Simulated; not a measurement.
# Cu15, a composed functional: a self-consistent calculation at fixed positions

Program: an electronic-structure code (development build), plane waves with its own PAW datasets. The cell is a slab in vacuum. It was generated, and needn't be a real material.

## Input

Lengths are in Å, energies in eV and positions fractional. Keys for the starting density, mixing and convergence are left out.

```yaml
crystal:
  lattice:
    - [2.593714, 0.0, 0.0]
    - [-1.270462, -2.255672, 0.0]
    - [0.0, 0.0, 47.53016394]
  atoms:
    - { symbol: Cu, position: [0.150187, 0.815579, 0.1788338] }
    - { symbol: Cu, position: [0.468543, 0.442333, 0.22471373] }
    - { symbol: Cu, position: [0.876247, 0.136806, 0.27052664] }
    - { symbol: Cu, position: [0.230002, 0.804588, 0.31924343] }
    - { symbol: Cu, position: [0.552491, 0.457949, 0.36367572] }
    - { symbol: Cu, position: [0.925356, 0.114881, 0.40934789] }
    - { symbol: Cu, position: [0.194025, 0.723214, 0.45401667] }
    - { symbol: Cu, position: [0.576675, 0.404709, 0.50223655] }
    - { symbol: Cu, position: [0.910121, 0.095545, 0.54603886] }
    - { symbol: Cu, position: [0.256418, 0.761427, 0.59481214] }
    - { symbol: Cu, position: [0.62009, 0.393827, 0.63753255] }
    - { symbol: Cu, position: [0.946843, 0.039327, 0.68530627] }
    - { symbol: Cu, position: [0.341508, 0.682716, 0.72952794] }
    - { symbol: Cu, position: [0.679968, 0.403191, 0.7749684] }
    - { symbol: Cu, position: [0.016103, 0.032739, 0.8211662] }
kpoints:
  mp_grid: { grid: [8, 8, 1], shift: [0.5, 0.5, 0.0] }
magnetization:
  spin_polarized: false
scf:
  occupations: { method: gaussian, width: 0.0171 }
  lower_state_search: "off"
hamiltonian:
  pseudopotentials: { kind: paw }
  xc:
    exchange: { pbe: { weight: 1.0, kappa: 0.6, mu: 0.2679 } }
    correlation: lyp
efield:
  axis: 3
  dipole_correction: true
  amplitude: -0.244
basis:
  ecutwfc: 420
```

## Result

- Free energy: -99608.1066 eV per cell, -6640.5404 eV per atom (its zero depends on the PAW datasets)
- Energy extrapolated to zero smearing: -99608.1061 eV per cell
- Valence electrons: 285
- k-points at the start of the run: 32
- Spin: not polarised

Electrons near each atom are the smooth valence density's integral over a sphere (radii in Å: Cu 1.40). The spheres may overlap, only waves up to 11 Å⁻¹ are summed, and the values aren't ionic charges.

| Atom | Electrons |
|---|---|
| Cu 1 | 18.47 |
| Cu 2 | 18.66 |
| Cu 3 | 18.57 |
| Cu 4 | 18.61 |
| Cu 5 | 18.69 |
| Cu 6 | 18.67 |
| Cu 7 | 18.61 |
| Cu 8 | 18.64 |
| Cu 9 | 18.63 |
| Cu 10 | 18.62 |
| Cu 11 | 18.67 |
| Cu 12 | 18.62 |
| Cu 13 | 18.68 |
| Cu 14 | 18.64 |
| Cu 15 | 18.46 |

Long-wave Fourier components of the smooth valence density, as its integral over the cell times exp(-iG·r), in electrons:

| h k l | d, Å | Re | Im |
|---|---|---|---|
| 0 0 1 | 47.530 | -110 | 1.02 |
| 0 0 2 | 23.765 | -61.5 | -0.21 |
| 0 0 3 | 15.843 | -8.43 | -1.41 |
| 0 0 4 | 11.883 | 22.6 | 1.15 |
| 0 0 5 | 9.506 | 28.9 | 1.08 |
| 0 0 6 | 7.922 | 8.85 | -1.86 |
| 0 0 7 | 6.790 | -13.0 | -0.23 |
| 0 0 8 | 5.941 | -16.2 | 1.35 |
| 0 0 9 | 5.281 | -12.3 | 2.02 |
| 0 0 10 | 4.753 | 6.16 | -7.71 |
| 0 0 11 | 4.321 | 17.2 | 10.6 |
| 0 0 12 | 3.961 | 10.1 | -7.55 |
| 0 0 13 | 3.656 | 0.48 | 0.77 |
| 0 0 14 | 3.395 | -19.4 | 3.19 |

This state isn't known to be the ground state.
